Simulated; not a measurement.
# Hg2Rb4S8, a composed functional: a self-consistent calculation at fixed positions

Program: an electronic-structure code (development build), plane waves with its own PAW datasets. The cell is a known structure type with other elements put in, at an estimated volume. It was generated, and needn't be a real material.

## Input

Lengths are in Å, energies in eV and positions fractional. Keys for the starting density, mixing and convergence are left out.

```yaml
crystal:
  lattice:
    - [0.0, 4.276134, 0.0]
    - [7.46217, -2.138067, 0.0]
    - [-0.483393, 2.138067, -12.977278]
  atoms:
    - { symbol: Hg, position: [0.0, 0.0, 0.0] }
    - { symbol: Hg, position: [0.0, 0.5, 0.5] }
    - { symbol: Rb, position: [0.226, 0.0841, 0.6321] }
    - { symbol: Rb, position: [0.774, 0.9159, 0.3679] }
    - { symbol: Rb, position: [0.3499, 0.5619, 0.8621] }
    - { symbol: Rb, position: [0.6501, 0.4381, 0.1379] }
    - { symbol: S, position: [0.6859, 0.307, 0.9352] }
    - { symbol: S, position: [0.3141, 0.693, 0.0648] }
    - { symbol: S, position: [0.9991, 0.8281, 0.8299] }
    - { symbol: S, position: [0.0009, 0.1719, 0.1701] }
    - { symbol: S, position: [0.6244, 0.8208, 0.572] }
    - { symbol: S, position: [0.3756, 0.1792, 0.428] }
    - { symbol: S, position: [0.8432, 0.3621, 0.6757] }
    - { symbol: S, position: [0.1568, 0.6379, 0.3243] }
kpoints:
  mp_grid: { grid: [5, 3, 2], shift: [0.5, 0.5, 0.5] }
magnetization:
  spin_polarized: false
scf:
  occupations: { method: fermi_dirac }
  lower_state_search: "off"
hamiltonian:
  pseudopotentials: { kind: paw }
  xc: { exchange: { b88: 0.75, slater: 0.25 }, correlation: lyp }
basis:
  ecutwfc: 420
```

## Result

- Free energy: -47579.0438 eV per cell, -3398.5031 eV per atom (its zero depends on the PAW datasets)
- Energy extrapolated to zero smearing: -47578.5725 eV per cell
- Valence electrons: 124
- k-points at the start of the run: 15
- Spin: not polarised

Electrons near each atom are the smooth valence density's integral over a sphere (radii in Å: Hg 1.40, Rb 1.40, S 1.32). The spheres may overlap, only waves up to 11 Å⁻¹ are summed, and the values aren't ionic charges.

| Atom | Electrons |
|---|---|
| Hg 1 | 18.45 |
| Hg 2 | 18.43 |
| Rb 3 | 7.56 |
| Rb 4 | 7.56 |
| Rb 5 | 7.56 |
| Rb 6 | 7.56 |
| S 7 | 4.99 |
| S 8 | 4.99 |
| S 9 | 5.06 |
| S 10 | 5.06 |
| S 11 | 5.00 |
| S 12 | 5.00 |
| S 13 | 5.05 |
| S 14 | 5.05 |

Long-wave Fourier components of the smooth valence density, as its integral over the cell times exp(-iG·r), in electrons:

| h k l | d, Å | Re | Im |
|---|---|---|---|
| 0 0 1 | 12.977 | 0.10 | 0.00 |
| 0 1 0 | 7.457 | -1.97 | 0.00 |
| 0 1 -1 | 6.572 | 16.2 | 0.00 |
| 0 0 2 | 6.489 | 33.6 | 0.00 |
| 0 1 1 | 6.364 | 16.3 | 0.00 |
| 0 1 -2 | 4.988 | 13.5 | 0.00 |
| 0 1 2 | 4.807 | -8.61 | 0.00 |
| 0 0 3 | 4.326 | 0.28 | 0.00 |
| 1 0 0 | 4.066 | 28.7 | 0.00 |
| 1 -1 1 | 4.066 | 28.7 | 0.00 |
| 1 0 1 | 4.053 | 2.86 | 0.00 |
| 1 -1 0 | 4.053 | 2.86 | 0.00 |
| 0 1 -3 | 3.804 | 34.9 | 0.00 |
| 0 2 0 | 3.728 | 27.0 | 0.00 |

This state isn't known to be the ground state.
